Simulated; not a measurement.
# Cl2Ni4, PBE: a self-consistent calculation at fixed positions

Program: an electronic-structure code (development build), plane waves with its own PAW datasets. The cell is disordered. It was generated, and needn't be a real material.

## Input

Lengths are in Å, energies in eV and positions fractional. Keys for the starting density, mixing and convergence are left out.

```yaml
crystal:
  lattice:
    - [4.322172, 0.37678, 0.093006]
    - [0.521413, 4.624781, 0.145793]
    - [-1.338578, 0.020031, 4.658547]
  atoms:
    - { symbol: Cl, position: [0.064329, 0.562151, 0.452117] }
    - { symbol: Cl, position: [0.111738, 0.074252, 0.593219] }
    - { symbol: Ni, position: [0.807203, 0.327954, 0.912488] }
    - { symbol: Ni, position: [0.574447, 0.345487, 0.353969] }
    - { symbol: Ni, position: [0.671223, 0.851717, 0.667842] }
    - { symbol: Ni, position: [0.205797, 0.81956, 0.068512] }
kpoints:
  mp_grid: { grid: [5, 4, 4], shift: [0.0, 0.0, 0.0] }
magnetization:
  spin_polarized: false
scf:
  occupations: { method: fermi_dirac }
  lower_state_search: "off"
hamiltonian:
  pseudopotentials: { kind: paw }
  xc: pbe
basis:
  ecutwfc: 420
```

## Result

- Free energy: -25512.4165 eV per cell, -4252.0694 eV per atom (its zero depends on the PAW datasets)
- Energy extrapolated to zero smearing: -25512.2266 eV per cell
- Valence electrons: 86
- k-points at the start of the run: 42
- Spin: not polarised

Electrons near each atom are the smooth valence density's integral over a sphere (radii in Å: Cl 1.28, Ni 1.38). The spheres may overlap, only waves up to 11 Å⁻¹ are summed, and the values aren't ionic charges.

| Atom | Electrons |
|---|---|
| Cl 1 | 6.35 |
| Cl 2 | 6.40 |
| Ni 3 | 17.31 |
| Ni 4 | 17.46 |
| Ni 5 | 17.48 |
| Ni 6 | 17.25 |

Long-wave Fourier components of the smooth valence density, as its integral over the cell times exp(-iG·r), in electrons:

| h k l | d, Å | Re | Im |
|---|---|---|---|
| 0 0 1 | 4.681 | 1.29 | 4.20 |
| 0 1 0 | 4.556 | -0.43 | -0.33 |
| 1 0 0 | 4.107 | -3.41 | 15.1 |
| 1 0 -1 | 3.583 | 31.0 | -13.6 |
| 1 1 0 | 3.421 | 20.8 | -4.80 |
| 0 1 1 | 3.361 | -4.84 | 13.3 |
| 0 1 -1 | 3.176 | 6.79 | -7.89 |
| 1 1 -1 | 3.024 | 10.1 | 5.33 |
| 1 -1 0 | 2.779 | -15.6 | -12.0 |
| 1 0 1 | 2.753 | -3.43 | -2.25 |
| 1 -1 -1 | 2.647 | -0.43 | -9.58 |
| 1 1 1 | 2.558 | 27.7 | -33.2 |
| 0 0 2 | 2.340 | 6.56 | 2.07 |
| 1 0 -2 | 2.308 | 27.1 | -5.83 |

This state isn't known to be the ground state.
